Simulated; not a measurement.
# KF3, r2SCAN: a self-consistent calculation at fixed positions

Program: an electronic-structure code (development build), plane waves with its own PAW datasets. The cell is a crystal's, with a point defect. It was generated, and needn't be a real material.

## Input

Lengths are in Å, energies in eV and positions fractional. Keys for the starting density, mixing and convergence are left out.

```yaml
crystal:
  lattice:
    - [3.855522, 0.024358, 0.030384]
    - [0.024358, 3.989352, 0.084384]
    - [0.030384, 0.084384, 4.020165]
  atoms:
    - { symbol: K, position: [0.502851, 0.530083, 0.535192] }
    - { symbol: F, position: [0.481318, 0.00202, 0.00536] }
    - { symbol: F, position: [0.972904, 0.451741, 0.972907] }
    - { symbol: F, position: [0.987883, 0.905504, 0.50471] }
kpoints:
  mp_grid: { grid: [5, 5, 5], shift: [0.0, 0.0, 0.5] }
magnetization:
  spin_polarized: false
scf:
  occupations: { method: fermi_dirac, width: 0.1066 }
  lower_state_search: "off"
hamiltonian:
  pseudopotentials: { kind: paw }
  xc: r2scan
basis:
  ecutwfc: 500
```

## Result

- Free energy: -3967.0576 eV per cell, -991.7644 eV per atom (its zero depends on the PAW datasets)
- Energy extrapolated to zero smearing: -3966.8869 eV per cell
- Valence electrons: 30
- k-points at the start of the run: 63
- Spin: not polarised

Electrons near each atom are the smooth valence density's integral over a sphere (radii in Å: K 1.40, F 0.96). The spheres may overlap, only waves up to 11 Å⁻¹ are summed, and the values aren't ionic charges.

| Atom | Electrons |
|---|---|
| K 1 | 7.89 |
| F 2 | 6.41 |
| F 3 | 6.42 |
| F 4 | 6.45 |

Long-wave Fourier components of the smooth valence density, as its integral over the cell times exp(-iG·r), in electrons:

| h k l | d, Å | Re | Im |
|---|---|---|---|
| 0 0 1 | 4.017 | -0.16 | 2.38 |
| 0 1 0 | 3.986 | -0.83 | 2.68 |
| 1 0 0 | 3.855 | -0.18 | 0.88 |
| 0 1 1 | 2.891 | 0.62 | -7.42 |
| 1 0 1 | 2.803 | -0.85 | -0.07 |
| 1 1 0 | 2.788 | -1.05 | -0.65 |
| 0 1 -1 | 2.772 | 0.51 | -3.44 |
| 1 0 -1 | 2.761 | -0.49 | -0.37 |
| 1 -1 0 | 2.755 | -1.11 | -1.73 |
| 1 1 1 | 2.335 | -15.2 | -4.16 |
| 1 -1 -1 | 2.292 | -16.0 | 1.28 |
| 1 -1 1 | 2.253 | -16.1 | 1.89 |
| 1 1 -1 | 2.248 | -15.5 | -4.81 |
| 0 0 2 | 2.009 | 14.2 | -0.46 |

This state isn't known to be the ground state.
